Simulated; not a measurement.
# Mn2CaSb2, PBE: a self-consistent calculation at fixed positions

Program: an electronic-structure code (development build), plane waves with its own PAW datasets. The cell is a known structure type with other elements put in, at an estimated volume. It was generated, and needn't be a real material.

## Input

Lengths are in Å, energies in eV and positions fractional. Keys for the starting density, mixing and convergence are left out.

```yaml
crystal:
  lattice:
    - [4.449528, 0.0, 0.0]
    - [-2.224764, 3.853405, 0.0]
    - [0.0, 0.0, 7.478333]
  atoms:
    - { symbol: Mn, position: [0.3333, 0.6667, 0.6307] }
    - { symbol: Mn, position: [0.6667, 0.3333, 0.3693] }
    - { symbol: Ca, position: [0.0, 0.0, 0.0] }
    - { symbol: Sb, position: [0.3333, 0.6667, 0.2571] }
    - { symbol: Sb, position: [0.6667, 0.3333, 0.7429] }
kpoints:
  mp_grid: { grid: [5, 5, 3], shift: [0.0, 0.0, 0.5] }
magnetization:
  spin_polarized: false
scf:
  occupations: { method: fermi_dirac }
  lower_state_search: "off"
hamiltonian:
  pseudopotentials: { kind: paw }
  xc: pbe
basis:
  ecutwfc: 420
```

## Result

- Free energy: -22582.0837 eV per cell, -4516.4167 eV per atom (its zero depends on the PAW datasets)
- Energy extrapolated to zero smearing: -22581.8940 eV per cell
- Valence electrons: 70
- k-points at the start of the run: 24
- Spin: not polarised

Electrons near each atom are the smooth valence density's integral over a sphere (radii in Å: Mn 1.40, Ca 1.40, Sb 1.40). The spheres may overlap, only waves up to 11 Å⁻¹ are summed, and the values aren't ionic charges.

| Atom | Electrons |
|---|---|
| Mn 1 | 14.17 |
| Mn 2 | 14.17 |
| Ca 3 | 8.41 |
| Sb 4 | 13.22 |
| Sb 5 | 13.22 |

Long-wave Fourier components of the smooth valence density, as its integral over the cell times exp(-iG·r), in electrons:

| h k l | d, Å | Re | Im |
|---|---|---|---|
| 0 0 1 | 7.478 | -11.5 | 0.00 |
| 0 1 0 | 3.853 | -15.8 | 0.00 |
| 1 0 0 | 3.853 | -15.8 | 0.00 |
| 1 -1 0 | 3.853 | -15.8 | 0.00 |
| 0 0 2 | 3.739 | -15.9 | 0.00 |
| 1 0 1 | 3.425 | 11.3 | 0.00 |
| 1 0 -1 | 3.425 | 17.0 | 0.00 |
| 0 1 1 | 3.425 | 17.0 | 0.00 |
| 0 1 -1 | 3.425 | 11.3 | 0.00 |
| 1 -1 1 | 3.425 | 17.0 | 0.00 |
| 1 -1 -1 | 3.425 | 11.4 | 0.00 |
| 0 1 2 | 2.683 | 29.1 | 0.00 |
| 0 1 -2 | 2.683 | -1.57 | 0.00 |
| 1 0 2 | 2.683 | -1.57 | 0.00 |

This state isn't known to be the ground state.
